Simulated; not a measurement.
# Rh3Si3Mg3, PBE: a self-consistent calculation at fixed positions

Program: an electronic-structure code (development build), plane waves with its own PAW datasets. The cell is a known structure type with other elements put in, then strained and with its atoms displaced. It was generated, and needn't be a real material.

## Input

Lengths are in Å, energies in eV and positions fractional. Keys for the starting density, mixing and convergence are left out.

```yaml
crystal:
  lattice:
    - [3.185399, 5.769833, 0.204153]
    - [-3.392705, 5.889522, 0.130978]
    - [0.044331, 0.117221, 3.989422]
  atoms:
    - { symbol: Rh, position: [0.390639, 0.595374, 0.990238] }
    - { symbol: Rh, position: [0.546044, 0.982824, 0.992088] }
    - { symbol: Rh, position: [0.000578, 0.422435, 0.996638] }
    - { symbol: Si, position: [0.995978, 0.989403, 0.970802] }
    - { symbol: Si, position: [0.336426, 0.30824, 0.467201] }
    - { symbol: Si, position: [0.638549, 0.710218, 0.46841] }
    - { symbol: Mg, position: [0.780169, 0.244829, 0.495687] }
    - { symbol: Mg, position: [0.250673, 0.993638, 0.525833] }
    - { symbol: Mg, position: [0.024138, 0.758177, 0.482416] }
kpoints:
  mp_grid: { grid: [3, 3, 5], shift: [0.0, 0.0, 0.5] }
magnetization:
  spin_polarized: false
scf:
  occupations: { method: fermi_dirac }
  lower_state_search: "off"
hamiltonian:
  pseudopotentials: { kind: paw }
  xc: pbe
basis:
  ecutwfc: 420
```

## Result

- Free energy: -26886.9806 eV per cell, -2987.4423 eV per atom (its zero depends on the PAW datasets)
- Energy extrapolated to zero smearing: -26886.8982 eV per cell
- Valence electrons: 93
- k-points at the start of the run: 23
- Spin: not polarised

Electrons near each atom are the smooth valence density's integral over a sphere (radii in Å: Rh 1.40, Si 1.40, Mg 1.40). The spheres may overlap, only waves up to 11 Å⁻¹ are summed, and the values aren't ionic charges.

| Atom | Electrons |
|---|---|
| Rh 1 | 16.01 |
| Rh 2 | 16.11 |
| Rh 3 | 15.95 |
| Si 4 | 3.50 |
| Si 5 | 3.17 |
| Si 6 | 3.29 |
| Mg 7 | 9.15 |
| Mg 8 | 9.53 |
| Mg 9 | 9.26 |

Long-wave Fourier components of the smooth valence density, as its integral over the cell times exp(-iG·r), in electrons:

| h k l | d, Å | Re | Im |
|---|---|---|---|
| 1 1 0 | 5.819 | -2.68 | -4.33 |
| 0 1 0 | 5.816 | 0.12 | 3.70 |
| 1 0 0 | 5.635 | -0.88 | -6.94 |
| 0 0 1 | 3.984 | 13.3 | 1.47 |
| 1 2 0 | 3.396 | -18.8 | 3.49 |
| 1 1 1 | 3.381 | -14.4 | -0.61 |
| 1 0 1 | 3.330 | -12.6 | -3.86 |
| 0 1 1 | 3.299 | -13.8 | 3.48 |
| 2 1 0 | 3.288 | -6.39 | -4.54 |
| 1 -1 0 | 3.287 | -22.0 | 8.22 |
| 0 1 -1 | 3.274 | -14.2 | 0.77 |
| 1 1 -1 | 3.201 | -18.0 | -0.99 |
| 1 0 -1 | 3.180 | -15.6 | -1.53 |
| 2 2 0 | 2.910 | 19.8 | 7.09 |

This state isn't known to be the ground state.
